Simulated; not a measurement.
# ICsBr2, PBE: a self-consistent calculation at fixed positions

Program: an electronic-structure code (development build), plane waves with its own PAW datasets. The cell is a known structure type with other elements put in, then strained and with its atoms displaced. It was generated, and needn't be a real material.

## Input

Lengths are in Å, energies in eV and positions fractional. Keys for the starting density, mixing and convergence are left out.

```yaml
crystal:
  lattice:
    - [5.524154, -0.036488, 0.053904]
    - [1.794115, 5.15081, 0.025933]
    - [1.869251, 1.279712, 4.954022]
  atoms:
    - { symbol: I, position: [0.505753, 0.50045, 0.484397] }
    - { symbol: Cs, position: [0.998665, 0.023686, 0.991691] }
    - { symbol: Br, position: [0.291449, 0.30662, 0.27156] }
    - { symbol: Br, position: [0.703802, 0.734504, 0.728696] }
kpoints:
  mp_grid: { grid: [4, 4, 4], shift: [0.0, 0.5, 0.5] }
magnetization:
  spin_polarized: false
scf:
  occupations: { method: fermi_dirac }
  lower_state_search: "off"
hamiltonian:
  pseudopotentials: { kind: paw }
  xc: pbe
basis:
  ecutwfc: 420
```

## Result

- Free energy: -18753.6164 eV per cell, -4688.4041 eV per atom (its zero depends on the PAW datasets)
- Energy extrapolated to zero smearing: -18753.6164 eV per cell
- Valence electrons: 40
- k-points at the start of the run: 32
- Spin: not polarised

Electrons near each atom are the smooth valence density's integral over a sphere (radii in Å: I 1.40, Cs 1.40, Br 1.40). The spheres may overlap, only waves up to 11 Å⁻¹ are summed, and the values aren't ionic charges.

| Atom | Electrons |
|---|---|
| I 1 | 15.04 |
| Cs 2 | 6.69 |
| Br 3 | 6.11 |
| Br 4 | 6.07 |

Long-wave Fourier components of the smooth valence density, as its integral over the cell times exp(-iG·r), in electrons:

| h k l | d, Å | Re | Im |
|---|---|---|---|
| 1 0 0 | 5.034 | -10.7 | 0.55 |
| 0 1 0 | 4.992 | -10.3 | -0.46 |
| 0 0 1 | 4.933 | -9.24 | -0.97 |
| 1 0 1 | 4.126 | 9.24 | 0.94 |
| 1 1 1 | 4.091 | -2.60 | -1.79 |
| 0 1 1 | 4.065 | 9.04 | 1.76 |
| 1 1 0 | 4.043 | 9.53 | -0.29 |
| 1 -1 0 | 3.194 | 20.0 | 1.08 |
| 0 1 -1 | 3.132 | 19.4 | -2.46 |
| 1 0 -1 | 3.126 | 19.4 | -1.42 |
| 2 1 1 | 2.692 | 14.5 | -0.29 |
| 1 -1 1 | 2.692 | -7.53 | -0.21 |
| 1 -1 -1 | 2.671 | -6.98 | 1.32 |
| 1 1 2 | 2.668 | 14.6 | 0.96 |

This state isn't known to be the ground state.
